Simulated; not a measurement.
# Ba2Au2Sb2, PBE: a self-consistent calculation at fixed positions

Program: an electronic-structure code (development build), plane waves with its own PAW datasets. The cell matches entry 2200818 of the Crystallography Open Database, at 1.048 times its volume per atom.

## Input

Lengths are in Å, energies in eV and positions fractional. Keys for the starting density, mixing and convergence are left out.

```yaml
crystal:
  lattice:
    - [2.410742, 4.175525, 0.0]
    - [-2.410742, 4.175525, 0.0]
    - [0.0, 0.0, 9.455335]
  atoms:
    - { symbol: Ba, position: [0.0, 0.0, 0.0] }
    - { symbol: Ba, position: [0.0, 0.0, 0.5] }
    - { symbol: Au, position: [0.3333, 0.3334, 0.25] }
    - { symbol: Au, position: [0.6666, 0.6667, 0.75] }
    - { symbol: Sb, position: [0.3333, 0.3334, 0.75] }
    - { symbol: Sb, position: [0.6666, 0.6667, 0.25] }
kpoints:
  mp_grid: { grid: [4, 4, 2], shift: [0.0, 0.0, 0.0] }
magnetization:
  spin_polarized: false
scf:
  occupations: { method: fermi_dirac }
  lower_state_search: "off"
hamiltonian:
  pseudopotentials: { kind: paw }
  xc: pbe
basis:
  ecutwfc: 420
```

## Result

- Free energy: -51172.2632 eV per cell, -8528.7105 eV per atom (its zero depends on the PAW datasets)
- Energy extrapolated to zero smearing: -51172.2457 eV per cell
- Valence electrons: 88
- k-points at the start of the run: 14
- Spin: not polarised

Electrons near each atom are the smooth valence density's integral over a sphere (radii in Å: Ba 1.40, Au 1.40, Sb 1.40). The spheres may overlap, only waves up to 11 Å⁻¹ are summed, and the values aren't ionic charges.

| Atom | Electrons |
|---|---|
| Ba 1 | 7.35 |
| Ba 2 | 7.35 |
| Au 3 | 17.85 |
| Au 4 | 17.85 |
| Sb 5 | 13.18 |
| Sb 6 | 13.18 |

Long-wave Fourier components of the smooth valence density, as its integral over the cell times exp(-iG·r), in electrons:

| h k l | d, Å | Re | Im |
|---|---|---|---|
| 0 0 2 | 4.728 | -42.4 | 0.00 |
| 0 1 0 | 4.176 | -15.0 | 0.01 |
| 1 0 0 | 4.176 | -15.0 | -0.01 |
| 1 1 0 | 4.176 | -15.0 | 0.00 |
| 0 1 1 | 3.820 | -5.81 | 0.00 |
| 0 1 -1 | 3.820 | 5.81 | 0.00 |
| 1 0 1 | 3.820 | -5.81 | 0.00 |
| 1 0 -1 | 3.820 | 5.81 | 0.00 |
| 1 1 1 | 3.820 | 5.81 | 0.00 |
| 1 1 -1 | 3.820 | -5.81 | 0.00 |
| 0 1 2 | 3.130 | 28.7 | -0.01 |
| 0 1 -2 | 3.130 | 28.7 | -0.01 |
| 1 0 2 | 3.130 | 28.7 | 0.01 |
| 1 0 -2 | 3.130 | 28.7 | 0.01 |

This state isn't known to be the ground state.
